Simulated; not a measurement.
# Br3Mn3Ge3, LDA +U: a self-consistent calculation at fixed positions

Program: an electronic-structure code (development build), plane waves with its own PAW datasets. The cell is a known structure type with other elements put in, then strained and with its atoms displaced. It was generated, and needn't be a real material.

## Input

Lengths are in Å, energies in eV and positions fractional. Keys for the starting density, mixing and convergence are left out.

```yaml
crystal:
  lattice:
    - [7.114314, -0.111009, -0.153307]
    - [-3.653294, 6.153143, -0.077957]
    - [-0.085116, -0.099119, 4.150122]
  atoms:
    - { symbol: Br, position: [0.602031, 0.984, 0.535695] }
    - { symbol: Br, position: [0.436521, 0.429331, 0.479714] }
    - { symbol: Br, position: [0.935601, 0.538706, 0.470279] }
    - { symbol: Mn, position: [0.263922, 0.987297, 0.048837] }
    - { symbol: Mn, position: [0.781039, 0.763825, 0.996223] }
    - { symbol: Mn, position: [0.948421, 0.197479, 0.010138] }
    - { symbol: Ge, position: [0.358485, 0.690247, 0.084277] }
    - { symbol: Ge, position: [0.656355, 0.36835, 0.98145] }
    - { symbol: Ge, position: [0.979857, 0.014048, 0.502754] }
kpoints:
  mp_grid: { grid: [3, 3, 4], shift: [0.0, 0.5, 0.5] }
magnetization:
  spin_polarized: false
scf:
  occupations: { method: fermi_dirac }
  lower_state_search: "off"
hamiltonian:
  pseudopotentials: { kind: paw }
  xc: lda
  hubbard:
    projectors: all-electron-ortho-atomic
    sites: [{ species: Mn, l: d, u_eff: 1.39 }]
basis:
  ecutwfc: 420
```

## Result

- Free energy: -32238.5750 eV per cell, -3582.0639 eV per atom (its zero depends on the PAW datasets)
- Energy extrapolated to zero smearing: -32238.2714 eV per cell
- Valence electrons: 108
- k-points at the start of the run: 18
- Spin: not polarised

Electrons near each atom are the smooth valence density's integral over a sphere (radii in Å: Br 1.40, Mn 1.40, Ge 1.40). The spheres may overlap, only waves up to 11 Å⁻¹ are summed, and the values aren't ionic charges.

| Atom | Electrons |
|---|---|
| Br 1 | 6.11 |
| Br 2 | 6.03 |
| Br 3 | 6.04 |
| Mn 4 | 14.06 |
| Mn 5 | 14.34 |
| Mn 6 | 14.22 |
| Ge 7 | 12.69 |
| Ge 8 | 12.86 |
| Ge 9 | 12.96 |

Eigenvalues of the Hubbard occupation matrices (for one spin):

- Mn 4 3d: 0.37 0.53 0.62 0.67 0.80
- Mn 5 3d: 0.48 0.56 0.61 0.63 0.71
- Mn 6 3d: 0.44 0.48 0.62 0.72 0.76

Long-wave Fourier components of the smooth valence density, as its integral over the cell times exp(-iG·r), in electrons:

| h k l | d, Å | Re | Im |
|---|---|---|---|
| 1 -1 0 | 6.228 | 11.5 | 0.27 |
| 0 1 0 | 6.090 | 13.6 | 2.60 |
| 1 0 0 | 6.052 | 7.44 | 9.73 |
| 0 0 1 | 4.143 | 32.8 | -8.69 |
| 1 -2 0 | 3.576 | 12.5 | -1.61 |
| 2 -1 0 | 3.553 | 14.4 | 22.0 |
| 1 0 -1 | 3.522 | 1.89 | 0.55 |
| 0 1 -1 | 3.509 | -7.13 | 4.03 |
| 1 1 0 | 3.476 | 22.4 | -17.4 |
| 1 -1 -1 | 3.469 | -7.82 | -7.87 |
| 1 -1 1 | 3.430 | -3.53 | -2.27 |
| 0 1 1 | 3.348 | 2.79 | 2.83 |
| 1 0 1 | 3.325 | -15.7 | 3.90 |
| 2 -2 0 | 3.114 | -10.9 | 1.37 |

This state isn't known to be the ground state.
